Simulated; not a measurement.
# Cr2O2Cl2, PBE: a self-consistent calculation at fixed positions

Program: an electronic-structure code (development build), plane waves with its own PAW datasets. The cell is a known structure type with other elements put in, at an estimated volume. It was generated, and needn't be a real material.

## Input

Lengths are in Å, energies in eV and positions fractional. Keys for the starting density, mixing and convergence are left out.

```yaml
crystal:
  lattice:
    - [3.736301, 0.0, 0.0]
    - [0.0, 3.125997, 0.0]
    - [0.0, 0.0, 8.085809]
  atoms:
    - { symbol: Cr, position: [0.25, 0.25, 0.102] }
    - { symbol: Cr, position: [0.75, 0.75, 0.898] }
    - { symbol: O, position: [0.25, 0.75, 0.965] }
    - { symbol: O, position: [0.75, 0.25, 0.035] }
    - { symbol: Cl, position: [0.25, 0.75, 0.32] }
    - { symbol: Cl, position: [0.75, 0.25, 0.68] }
kpoints:
  mp_grid: { grid: [5, 6, 3], shift: [0.0, 0.0, 0.5] }
magnetization:
  spin_polarized: false
scf:
  occupations: { method: fermi_dirac }
  lower_state_search: "off"
hamiltonian:
  pseudopotentials: { kind: paw }
  xc: pbe
basis:
  ecutwfc: 420
```

## Result

- Free energy: -10050.9057 eV per cell, -1675.1510 eV per atom (its zero depends on the PAW datasets)
- Energy extrapolated to zero smearing: -10050.6974 eV per cell
- Valence electrons: 54
- k-points at the start of the run: 24
- Spin: not polarised

Electrons near each atom are the smooth valence density's integral over a sphere (radii in Å: Cr 1.40, O 0.95, Cl 1.28). The spheres may overlap, only waves up to 11 Å⁻¹ are summed, and the values aren't ionic charges.

| Atom | Electrons |
|---|---|
| Cr 1 | 14.25 |
| Cr 2 | 14.25 |
| O 3 | 5.81 |
| O 4 | 5.81 |
| Cl 5 | 6.24 |
| Cl 6 | 6.24 |

Long-wave Fourier components of the smooth valence density, as its integral over the cell times exp(-iG·r), in electrons:

| h k l | d, Å | Re | Im |
|---|---|---|---|
| 0 0 1 | 8.086 | 26.6 | 0.00 |
| 0 0 2 | 4.043 | 9.26 | 0.00 |
| 1 0 1 | 3.392 | -17.2 | 0.00 |
| 1 0 -1 | 3.392 | 17.2 | 0.00 |
| 0 1 1 | 2.916 | -6.71 | 0.00 |
| 0 1 -1 | 2.916 | 6.71 | 0.00 |
| 1 0 2 | 2.744 | -8.70 | 0.00 |
| 1 0 -2 | 2.744 | 8.70 | 0.00 |
| 0 0 3 | 2.695 | 6.30 | 0.00 |
| 0 1 2 | 2.473 | -22.6 | 0.00 |
| 0 1 -2 | 2.473 | 22.6 | 0.00 |
| 1 1 0 | 2.397 | -3.69 | 0.00 |
| 1 -1 0 | 2.397 | 3.69 | 0.00 |
| 1 1 1 | 2.299 | -6.98 | 0.00 |

This state isn't known to be the ground state.
